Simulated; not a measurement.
# Sr2Te2, a composed functional: a self-consistent calculation at fixed positions

Program: an electronic-structure code (development build), plane waves with its own PAW datasets. The cell is strained, with displaced atoms. It was generated, and needn't be a real material.

## Input

Lengths are in Å, energies in eV and positions fractional. Keys for the starting density, mixing and convergence are left out.

```yaml
crystal:
  lattice:
    - [-3.05934, -0.06778, 3.186971]
    - [3.115367, -0.054819, 3.242999]
    - [0.012961, 6.375452, -0.122599]
  atoms:
    - { symbol: Sr, position: [0.095549, 0.945478, 0.989148] }
    - { symbol: Sr, position: [0.511074, 0.540637, 0.483021] }
    - { symbol: Te, position: [0.988202, 0.028586, 0.507466] }
    - { symbol: Te, position: [0.544531, 0.537482, 0.011665] }
kpoints:
  mp_grid: { grid: [3, 3, 2], shift: [0, 0, 0] }
magnetization:
  spin_polarized: false
scf:
  occupations: { method: fermi_dirac }
hamiltonian:
  pseudopotentials: { kind: paw }
  xc:
    exchange: pbe
    correlation: pbe
    exx: { coeff: 0.154, omega: 0.158 }
basis:
  ecutwfc: 420
```

## Result

The hybrid ran on the mesh above. Its free energy and density were then corrected to a 4×4×3 mesh, by adding the change that a PBE run showed between the two meshes.

- Free energy: -21062.7956 eV per cell, -5265.6989 eV per atom (its zero depends on the PAW datasets)
- Valence electrons: 52
- k-points at the start of the run: 10
- Spin: not polarised

Electrons near each atom are the smooth valence density's integral over a sphere (radii in Å: Sr 1.40, Te 1.40). The spheres may overlap, only waves up to 11 Å⁻¹ are summed, and the values aren't ionic charges.

| Atom | Electrons |
|---|---|
| Sr 1 | 8.18 |
| Sr 2 | 8.11 |
| Te 3 | 14.33 |
| Te 4 | 14.40 |

Long-wave Fourier components of the smooth valence density, as its integral over the cell times exp(-iG·r), in electrons:

| h k l | d, Å | Re | Im |
|---|---|---|---|
| 0 0 1 | 6.372 | 0.01 | -0.68 |
| 0 1 0 | 4.492 | -0.02 | 4.64 |
| 1 0 0 | 4.413 | -0.69 | 1.06 |
| 0 1 -1 | 3.713 | -11.2 | 2.81 |
| 1 0 -1 | 3.679 | -11.8 | -3.62 |
| 0 1 1 | 3.632 | -10.4 | 7.27 |
| 1 0 1 | 3.578 | -10.7 | 0.85 |
| 1 1 0 | 3.213 | 28.3 | -8.89 |
| 0 0 2 | 3.186 | 29.6 | -0.69 |
| 1 -1 0 | 3.087 | 26.5 | -0.90 |
| 1 1 -1 | 2.914 | -0.66 | -2.97 |
| 1 1 1 | 2.826 | -1.35 | -3.51 |
| 1 -1 -1 | 2.783 | -1.57 | -6.17 |
| 1 -1 1 | 2.773 | -1.19 | -7.16 |

This state isn't known to be the ground state.
